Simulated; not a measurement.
# H9Cs3Ni3, r2SCAN: a self-consistent calculation at fixed positions

Program: an electronic-structure code (development build), plane waves with its own PAW datasets. The cell is a known structure type with other elements put in, at an estimated volume. It was generated, and needn't be a real material.

## Input

Lengths are in Å, energies in eV and positions fractional. Keys for the starting density, mixing and convergence are left out.

```yaml
crystal:
  lattice:
    - [3.04159333, 5.26819075, 0.0]
    - [-3.04159333, 5.26819075, 0.0]
    - [-3.04159333, 1.75606059, 7.25613336]
  atoms:
    - { symbol: H, position: [0.6976, 0.0188, 0.6788] }
    - { symbol: H, position: [0.2836, 0.0188, 0.6788] }
    - { symbol: H, position: [0.6976, 0.6048, 0.6788] }
    - { symbol: H, position: [0.7164, 0.9812, 0.3212] }
    - { symbol: H, position: [0.3024, 0.9812, 0.3212] }
    - { symbol: H, position: [0.3024, 0.3952, 0.3212] }
    - { symbol: H, position: [0.5, 0.5, 0.0] }
    - { symbol: H, position: [0.0, 0.5, 0.0] }
    - { symbol: H, position: [0.5, 0.0, 0.0] }
    - { symbol: Cs, position: [0.0, 0.0, 0.0] }
    - { symbol: Cs, position: [0.2111, 0.5778, 0.6333] }
    - { symbol: Cs, position: [0.7889, 0.4222, 0.3667] }
    - { symbol: Ni, position: [0.5, 0.0, 0.5] }
    - { symbol: Ni, position: [0.376, 0.248, 0.128] }
    - { symbol: Ni, position: [0.624, 0.752, 0.872] }
kpoints:
  mp_grid: { grid: [4, 4, 3], shift: [0.0, 0.5, 0.5] }
magnetization:
  spin_polarized: false
scf:
  occupations: { method: fermi_dirac }
  lower_state_search: "off"
hamiltonian:
  pseudopotentials: { kind: paw }
  xc: r2scan
basis:
  ecutwfc: 500
```

## Result

- Free energy: -34735.5957 eV per cell, -2315.7064 eV per atom (its zero depends on the PAW datasets)
- Energy extrapolated to zero smearing: -34735.5152 eV per cell
- Valence electrons: 90
- k-points at the start of the run: 16
- Spin: not polarised

Electrons near each atom are the smooth valence density's integral over a sphere (radii in Å: H 0.66, Cs 1.40, Ni 1.38). The spheres may overlap, only waves up to 11 Å⁻¹ are summed, and the values aren't ionic charges.

| Atom | Electrons |
|---|---|
| H 1 | 0.59 |
| H 2 | 0.59 |
| H 3 | 0.59 |
| H 4 | 0.59 |
| H 5 | 0.59 |
| H 6 | 0.59 |
| H 7 | 0.59 |
| H 8 | 0.59 |
| H 9 | 0.60 |
| Cs 10 | 6.72 |
| Cs 11 | 6.71 |
| Cs 12 | 6.71 |
| Ni 13 | 17.35 |
| Ni 14 | 17.21 |
| Ni 15 | 17.21 |

Long-wave Fourier components of the smooth valence density, as its integral over the cell times exp(-iG·r), in electrons:

| h k l | d, Å | Re | Im |
|---|---|---|---|
| 0 0 1 | 7.256 | 4.62 | 0.00 |
| 0 1 1 | 5.120 | -32.9 | 0.00 |
| 1 0 0 | 5.120 | -32.9 | 0.00 |
| 1 1 0 | 5.120 | -32.9 | 0.00 |
| 1 1 1 | 4.742 | 13.3 | 0.00 |
| 0 1 0 | 4.742 | 13.3 | 0.00 |
| 1 0 -1 | 4.742 | 13.3 | 0.00 |
| 0 1 2 | 3.785 | -7.14 | 0.00 |
| 1 0 1 | 3.785 | -7.14 | 0.00 |
| 1 1 -1 | 3.785 | -7.14 | 0.00 |
| 0 0 2 | 3.628 | 16.4 | 0.00 |
| 1 1 2 | 3.356 | 16.1 | 0.00 |
| 0 1 -1 | 3.356 | 16.1 | 0.00 |
| 1 0 -2 | 3.356 | 16.1 | 0.00 |

This state isn't known to be the ground state.
